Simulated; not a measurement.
# BiS5BaB2, r2SCAN: a self-consistent calculation at fixed positions

Program: an electronic-structure code (development build), plane waves with its own PAW datasets. The system is an isolated atom, molecule or cluster in a periodic box.

## Input

Lengths are in Å, energies in eV and positions fractional. Keys for the starting density, mixing and convergence are left out.

```yaml
crystal:
  lattice:
    - [16.084009, 0.0, 0.0]
    - [0.0, 15.784417, 0.0]
    - [0.0, 0.0, 15.410843]
  atoms:
    - { symbol: Bi, position: [0.446689429, 0.496364138, 0.481776385] }
    - { symbol: S, position: [0.528164237, 0.605892613, 0.392889009] }
    - { symbol: Ba, position: [0.661664862, 0.599344617, 0.547155641] }
    - { symbol: S, position: [0.580624519, 0.408113455, 0.54566134] }
    - { symbol: B, position: [0.587133336, 0.344756807, 0.44707426] }
    - { symbol: S, position: [0.52278704, 0.359530654, 0.35311406] }
    - { symbol: S, position: [0.479706107, 0.550073198, 0.640286717] }
    - { symbol: B, position: [0.398741454, 0.634683859, 0.64688594] }
    - { symbol: S, position: [0.338335138, 0.655243193, 0.544819082] }
kpoints:
  mp_grid: { grid: [1, 1, 1], shift: [0.0, 0.0, 0.0] }
magnetization:
  spin_polarized: false
scf:
  occupations: { method: gaussian, width: 0.1456 }
  lower_state_search: "off"
hamiltonian:
  pseudopotentials: { kind: paw }
  xc: r2scan
basis:
  ecutwfc: 500
```

## Result

- Free energy: -23216.9197 eV per cell, -2579.6577 eV per atom (its zero depends on the PAW datasets)
- Energy extrapolated to zero smearing: -23216.8580 eV per cell
- Valence electrons: 61
- k-points at the start of the run: 1
- Spin: not polarised

Electrons near each atom are the smooth valence density's integral over a sphere (radii in Å: Bi 1.40, S 1.32, Ba 1.40, B 1.15). The spheres may overlap, only waves up to 11 Å⁻¹ are summed, and the values aren't ionic charges.

| Atom | Electrons |
|---|---|
| Bi 1 | 12.65 |
| S 2 | 5.16 |
| Ba 3 | 7.28 |
| S 4 | 5.43 |
| B 5 | 2.83 |
| S 6 | 5.34 |
| S 7 | 5.42 |
| B 8 | 2.67 |
| S 9 | 5.26 |

Long-wave Fourier components of the smooth valence density, as its integral over the cell times exp(-iG·r), in electrons:

| h k l | d, Å | Re | Im |
|---|---|---|---|
| 1 0 0 | 16.084 | -49.5 | 1.40 |
| 0 1 0 | 15.784 | -47.7 | 7.30 |
| 0 0 1 | 15.411 | -50.7 | 1.65 |
| 1 1 0 | 11.266 | 43.7 | -4.05 |
| 1 -1 0 | 11.266 | 35.2 | 1.60 |
| 1 0 1 | 11.127 | 42.3 | -0.68 |
| 1 0 -1 | 11.127 | 38.7 | -2.06 |
| 0 1 1 | 11.027 | 33.1 | -8.46 |
| 0 1 -1 | 11.027 | 47.1 | -4.31 |
| 1 1 1 | 9.095 | -31.4 | 5.10 |
| 1 1 -1 | 9.095 | -40.6 | 2.01 |
| 1 -1 1 | 9.095 | -35.2 | -1.91 |
| 1 -1 -1 | 9.095 | -23.7 | -0.56 |
| 2 0 0 | 8.042 | 25.4 | -0.71 |

This state isn't known to be the ground state.
